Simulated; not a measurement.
# I4Tl2Ag2, revPBE: a self-consistent calculation at fixed positions

Program: an electronic-structure code (development build), plane waves with its own PAW datasets. The cell is strained, with displaced atoms. It was generated, and needn't be a real material.

## Input

Lengths are in Å, energies in eV and positions fractional. Keys for the starting density, mixing and convergence are left out.

```yaml
crystal:
  lattice:
    - [-4.211032, 4.180855, 3.868651]
    - [4.168111, -4.179445, 3.820384]
    - [4.296892, 4.265305, -3.867116]
  atoms:
    - { symbol: I, position: [0.720583, 0.202803, 0.899969] }
    - { symbol: I, position: [0.178019, 0.309783, 0.508071] }
    - { symbol: I, position: [0.314977, 0.830946, 0.135018] }
    - { symbol: I, position: [0.805237, 0.680724, 0.47076] }
    - { symbol: Tl, position: [0.266438, 0.277937, 0.013543] }
    - { symbol: Tl, position: [0.756287, 0.747992, 0.990699] }
    - { symbol: Ag, position: [0.238091, 0.721734, 0.501199] }
    - { symbol: Ag, position: [0.780437, 0.262294, 0.520106] }
kpoints:
  mp_grid: { grid: [3, 3, 3], shift: [0.0, 0.0, 0.5] }
magnetization:
  spin_polarized: false
scf:
  occupations: { method: fermi_dirac }
  lower_state_search: "off"
hamiltonian:
  pseudopotentials: { kind: paw }
  xc: revpbe
basis:
  ecutwfc: 420
```

## Result

- Free energy: -68183.1162 eV per cell, -8522.8895 eV per atom (its zero depends on the PAW datasets)
- Energy extrapolated to zero smearing: -68183.1162 eV per cell
- Valence electrons: 132
- k-points at the start of the run: 14
- Spin: not polarised

Electrons near each atom are the smooth valence density's integral over a sphere (radii in Å: I 1.40, Tl 1.40, Ag 1.40). The spheres may overlap, only waves up to 11 Å⁻¹ are summed, and the values aren't ionic charges.

| Atom | Electrons |
|---|---|
| I 1 | 15.08 |
| I 2 | 15.12 |
| I 3 | 15.08 |
| I 4 | 15.09 |
| Tl 5 | 11.14 |
| Tl 6 | 11.13 |
| Ag 7 | 17.89 |
| Ag 8 | 17.91 |

Long-wave Fourier components of the smooth valence density, as its integral over the cell times exp(-iG·r), in electrons:

| h k l | d, Å | Re | Im |
|---|---|---|---|
| 0 0 1 | 6.040 | -19.8 | -2.36 |
| 1 -1 0 | 5.918 | -21.1 | 4.49 |
| 1 0 -1 | 5.723 | -3.55 | 0.08 |
| 1 0 0 | 5.687 | 6.60 | 1.36 |
| 0 1 -1 | 5.684 | 0.46 | -0.07 |
| 0 1 0 | 5.660 | -6.34 | -1.58 |
| 1 -1 -1 | 4.232 | 16.1 | -1.95 |
| 1 -1 1 | 4.222 | 7.88 | -4.73 |
| 1 1 -1 | 3.844 | 2.79 | -1.55 |
| 1 0 -2 | 3.430 | 36.1 | 1.13 |
| 0 1 -2 | 3.420 | -22.9 | -1.92 |
| 1 0 1 | 3.407 | -31.8 | 4.26 |
| 0 1 1 | 3.404 | 33.5 | -3.13 |
| 2 -1 -1 | 3.386 | -29.5 | -0.40 |

This state isn't known to be the ground state.
